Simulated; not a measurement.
# HgIn4P3, PBE: a self-consistent calculation at fixed positions

Program: an electronic-structure code (development build), plane waves with its own PAW datasets. The cell is a stack of two films. It was generated, and needn't be a real material.

## Input

Lengths are in Å, energies in eV and positions fractional. Keys for the starting density, mixing and convergence are left out.

```yaml
crystal:
  lattice:
    - [3.86785, -0.113256, -0.009036]
    - [1.835839, 3.220735, 0.056223]
    - [-0.037306, 0.289569, 15.77965]
  atoms:
    - { symbol: Hg, position: [0.588696, 0.135139, 0.175764] }
    - { symbol: In, position: [0.19726, 0.864634, 0.041915] }
    - { symbol: In, position: [0.482269, 0.853534, 0.311321] }
    - { symbol: In, position: [0.842856, 0.200111, 0.550304] }
    - { symbol: In, position: [0.229178, 0.448786, 0.778323] }
    - { symbol: P, position: [0.216343, 0.397655, 0.41469] }
    - { symbol: P, position: [0.477353, 0.804278, 0.655225] }
    - { symbol: P, position: [0.808892, 0.153701, 0.911346] }
kpoints:
  mp_grid: { grid: [5, 6, 2], shift: [0.5, 0.0, 0.5] }
magnetization:
  spin_polarized: false
scf:
  occupations: { method: fermi_dirac, width: 0.0445 }
  lower_state_search: "off"
hamiltonian:
  pseudopotentials: { kind: paw }
  xc: pbe
basis:
  ecutwfc: 420
```

## Result

- Free energy: -38469.5319 eV per cell, -4808.6915 eV per atom (its zero depends on the PAW datasets)
- Energy extrapolated to zero smearing: -38469.5182 eV per cell
- Valence electrons: 87
- k-points at the start of the run: 30
- Spin: not polarised

Electrons near each atom are the smooth valence density's integral over a sphere (radii in Å: Hg 1.40, In 1.40, P 1.39). The spheres may overlap, only waves up to 11 Å⁻¹ are summed, and the values aren't ionic charges.

| Atom | Electrons |
|---|---|
| Hg 1 | 18.66 |
| In 2 | 11.41 |
| In 3 | 11.57 |
| In 4 | 11.34 |
| In 5 | 11.28 |
| P 6 | 4.32 |
| P 7 | 4.33 |
| P 8 | 4.19 |

Long-wave Fourier components of the smooth valence density, as its integral over the cell times exp(-iG·r), in electrons:

| h k l | d, Å | Re | Im |
|---|---|---|---|
| 0 0 1 | 15.771 | 3.73 | -12.1 |
| 0 0 2 | 7.886 | -8.44 | -11.7 |
| 0 0 3 | 5.257 | -7.75 | -0.09 |
| 0 0 4 | 3.943 | 4.77 | -10.9 |
| 1 0 0 | 3.416 | -12.6 | -3.30 |
| 1 0 -1 | 3.354 | -9.70 | -26.3 |
| 1 0 1 | 3.323 | 5.35 | 9.84 |
| 0 1 0 | 3.271 | 14.1 | -8.74 |
| 1 1 0 | 3.244 | 5.35 | 8.00 |
| 0 1 1 | 3.227 | 7.62 | -14.1 |
| 1 1 1 | 3.187 | 3.09 | 13.3 |
| 0 1 -1 | 3.180 | 3.31 | 22.5 |
| 1 1 -1 | 3.167 | 2.73 | 4.85 |
| 1 0 -2 | 3.160 | 9.38 | -0.07 |

This state isn't known to be the ground state.
